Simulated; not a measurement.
# O2HgCs2, PBE with spin-orbit coupling: a self-consistent calculation at fixed positions

Program: an electronic-structure code (development build), plane waves with its own PAW datasets. The cell is a crystal's, with a point defect. It was generated, and needn't be a real material.

## Input

Lengths are in Å, energies in eV and positions fractional. Keys for the starting density, mixing and convergence are left out.

```yaml
crystal:
  lattice:
    - [-0.080529, 4.118757, 0.0906]
    - [4.35385, -0.080529, 0.100539]
    - [1.968979, 1.86801, -7.415575]
  atoms:
    - { symbol: O, position: [0.142125, 0.139211, 0.727873] }
    - { symbol: Hg, position: [0.855806, 0.849099, 0.279906] }
    - { symbol: O, position: [0.009602, 0.011847, 0.001367] }
    - { symbol: Cs, position: [0.339959, 0.33288, 0.318288] }
    - { symbol: Cs, position: [0.659823, 0.651367, 0.692085] }
kpoints:
  mp_grid: { grid: [5, 4, 3], shift: [0.0, 0.0, 0.0] }
magnetization:
  noncollinear: true
  spin_orbit: true
scf:
  occupations: { method: fermi_dirac, width: 0.0848 }
hamiltonian:
  pseudopotentials: { kind: paw_fr }
  xc: pbe
basis:
  ecutwfc: 420
```

## Result

- Free energy: -26333.5779 eV per cell, -5266.7156 eV per atom (its zero depends on the PAW datasets)
- Energy extrapolated to zero smearing: -26333.5559 eV per cell
- Valence electrons: 50
- k-points at the start of the run: 31
- Spin: spinor wavefunctions, with every site's spin moment under 0.01 μB

Electrons near each atom are the smooth valence density's integral over a sphere (radii in Å: O 0.95, Hg 1.40, Cs 1.40). The spheres may overlap, only waves up to 11 Å⁻¹ are summed, and the values aren't ionic charges.

| Atom | Electrons |
|---|---|
| O 1 | 5.35 |
| Hg 2 | 18.81 |
| O 3 | 5.36 |
| Cs 4 | 6.77 |
| Cs 5 | 6.71 |

Long-wave Fourier components of the smooth valence density, as the integral over the cell of the density times exp(-iG·r), in electrons:

| h k l | d, Å | Re | Im |
|---|---|---|---|
| 0 0 1 | 7.500 | -4.01 | -11.9 |
| 0 1 0 | 4.229 | 12.4 | 8.01 |
| 0 1 1 | 4.125 | 13.8 | -7.88 |
| 1 0 0 | 4.012 | 12.7 | 7.66 |
| 1 0 1 | 3.924 | 13.2 | -7.82 |
| 0 0 2 | 3.750 | -19.4 | 4.27 |
| 0 1 -1 | 3.359 | -4.53 | 3.40 |
| 1 0 -1 | 3.247 | -4.43 | 3.62 |
| 0 1 2 | 3.208 | -3.78 | -4.99 |
| 1 0 2 | 3.111 | -4.14 | -4.58 |
| 1 -1 0 | 3.049 | 27.7 | -0.85 |
| 1 1 1 | 2.931 | 26.4 | 0.42 |
| 1 -1 1 | 2.825 | -1.21 | -7.21 |
| 1 -1 -1 | 2.824 | -0.43 | 7.73 |

A later search on this cell and these settings reached a state 1.4 meV per atom lower, so the state above isn't the ground state.
